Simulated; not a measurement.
# S6Tl4Ge2, a composed functional: a self-consistent calculation at fixed positions

Program: an electronic-structure code (development build), plane waves with its own PAW datasets. The cell is a known structure type with other elements put in, then strained and with its atoms displaced. It was generated, and needn't be a real material.

## Input

Lengths are in Å, energies in eV and positions fractional. Keys for the starting density, mixing and convergence are left out.

```yaml
crystal:
  lattice:
    - [0.016874, 3.786217, 0.028158]
    - [11.281835, -1.842413, -0.008903]
    - [0.506419, -0.051786, -7.269814]
  atoms:
    - { symbol: S, position: [0.074281, 0.185685, 0.975696] }
    - { symbol: S, position: [0.938942, 0.831535, 0.01986] }
    - { symbol: Tl, position: [0.479604, 0.022644, 0.748067] }
    - { symbol: Tl, position: [0.473099, 0.974695, 0.260193] }
    - { symbol: Tl, position: [0.310011, 0.681546, 0.795061] }
    - { symbol: Tl, position: [0.614333, 0.33388, 0.204255] }
    - { symbol: Ge, position: [0.144431, 0.300246, 0.721521] }
    - { symbol: Ge, position: [0.785202, 0.691532, 0.281519] }
    - { symbol: S, position: [0.128732, 0.177305, 0.453452] }
    - { symbol: S, position: [0.921409, 0.823023, 0.539872] }
    - { symbol: S, position: [0.718284, 0.447009, 0.722585] }
    - { symbol: S, position: [0.273626, 0.571734, 0.291492] }
kpoints:
  mp_grid: { grid: [5, 2, 3], shift: [0.5, 0.0, 0.0] }
magnetization:
  spin_polarized: false
scf:
  occupations: { method: gaussian, width: 0.1157 }
  lower_state_search: "off"
hamiltonian:
  pseudopotentials: { kind: paw }
  xc: { exchange: r2scan, correlation: pbe }
basis:
  ecutwfc: 500
```

## Result

- Free energy: -59870.9751 eV per cell, -4989.2479 eV per atom (its zero depends on the PAW datasets)
- Energy extrapolated to zero smearing: -59870.9750 eV per cell
- Valence electrons: 116
- k-points at the start of the run: 16
- Spin: not polarised

Electrons near each atom are the smooth valence density's integral over a sphere (radii in Å: S 1.32, Tl 1.40, Ge 1.40). The spheres may overlap, only waves up to 11 Å⁻¹ are summed, and the values aren't ionic charges.

| Atom | Electrons |
|---|---|
| S 1 | 5.36 |
| S 2 | 5.25 |
| Tl 3 | 11.16 |
| Tl 4 | 11.17 |
| Tl 5 | 11.16 |
| Tl 6 | 11.16 |
| Ge 7 | 12.84 |
| Ge 8 | 12.88 |
| S 9 | 5.21 |
| S 10 | 5.22 |
| S 11 | 5.17 |
| S 12 | 5.33 |

Long-wave Fourier components of the smooth valence density, as the integral over the cell of the density times exp(-iG·r), in electrons:

| h k l | d, Å | Re | Im |
|---|---|---|---|
| 0 1 0 | 11.263 | 3.56 | 0.85 |
| 0 0 1 | 7.269 | -1.23 | 0.17 |
| 0 1 1 | 6.310 | 10.2 | 0.35 |
| 0 1 -1 | 5.924 | -10.2 | -1.72 |
| 0 2 0 | 5.631 | -15.8 | 0.46 |
| 0 2 1 | 4.609 | -1.89 | -0.02 |
| 0 2 -1 | 4.310 | -1.53 | 2.79 |
| 0 3 0 | 3.754 | 33.1 | 0.93 |
| 1 0 0 | 3.740 | -6.47 | -3.93 |
| 1 -1 0 | 3.727 | 0.99 | -2.59 |
| 0 0 2 | 3.635 | -42.9 | 2.17 |
| 0 1 2 | 3.531 | -3.57 | 0.24 |
| 0 3 1 | 3.434 | 5.30 | -2.16 |
| 1 1 0 | 3.394 | -17.1 | -4.33 |

This state isn't known to be the ground state.
